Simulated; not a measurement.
# Ti4Sn2, PBE: a self-consistent calculation at fixed positions

Program: an electronic-structure code (development build), plane waves with its own PAW datasets. The cell matches entry 1527932 of the Crystallography Open Database, at 1.022 times its volume per atom.

## Input

Lengths are in Å, energies in eV and positions fractional. Keys for the starting density, mixing and convergence are left out.

```yaml
crystal:
  lattice:
    - [4.686338, 0.0, 0.0]
    - [-2.343169, 4.058491, 0.0]
    - [0.0, 0.0, 5.740839]
  atoms:
    - { symbol: Ti, position: [0.3333, 0.6667, 0.75] }
    - { symbol: Ti, position: [0.6666, 0.3333, 0.25] }
    - { symbol: Sn, position: [0.3333, 0.6667, 0.25] }
    - { symbol: Sn, position: [0.6666, 0.3333, 0.75] }
    - { symbol: Ti, position: [0.0, 0.0, 0.0] }
    - { symbol: Ti, position: [0.0, 0.0, 0.5] }
kpoints:
  mp_grid: { grid: [5, 5, 3], shift: [0.0, 0.0, 0.5] }
magnetization:
  spin_polarized: false
scf:
  occupations: { method: fermi_dirac }
  lower_state_search: "off"
hamiltonian:
  pseudopotentials: { kind: paw }
  xc: pbe
basis:
  ecutwfc: 420
```

## Result

- Free energy: -22049.0952 eV per cell, -3674.8492 eV per atom (its zero depends on the PAW datasets)
- Energy extrapolated to zero smearing: -22049.0210 eV per cell
- Valence electrons: 76
- k-points at the start of the run: 18
- Spin: not polarised

Electrons near each atom are the smooth valence density's integral over a sphere (radii in Å: Ti 1.40, Sn 1.40). The spheres may overlap, only waves up to 11 Å⁻¹ are summed, and the values aren't ionic charges.

| Atom | Electrons |
|---|---|
| Ti 1 | 10.98 |
| Ti 2 | 10.98 |
| Sn 3 | 12.57 |
| Sn 4 | 12.57 |
| Ti 5 | 10.85 |
| Ti 6 | 10.85 |

Long-wave Fourier components of the smooth valence density, as its integral over the cell times exp(-iG·r), in electrons:

| h k l | d, Å | Re | Im |
|---|---|---|---|
| 0 1 0 | 4.059 | -1.17 | 0.00 |
| 1 0 0 | 4.059 | -1.18 | -0.01 |
| 1 -1 0 | 4.059 | -1.18 | -0.01 |
| 0 1 1 | 3.314 | 1.73 | 0.00 |
| 0 1 -1 | 3.314 | -1.73 | 0.00 |
| 1 0 1 | 3.314 | -1.73 | 0.00 |
| 1 0 -1 | 3.314 | 1.73 | 0.00 |
| 1 -1 1 | 3.314 | 1.73 | 0.00 |
| 1 -1 -1 | 3.314 | -1.73 | 0.00 |
| 0 0 2 | 2.870 | -16.0 | 0.00 |
| 0 1 2 | 2.344 | 23.7 | 0.00 |
| 0 1 -2 | 2.344 | 23.7 | 0.00 |
| 1 0 2 | 2.344 | 23.7 | 0.00 |
| 1 0 -2 | 2.344 | 23.7 | 0.00 |

This state isn't known to be the ground state.
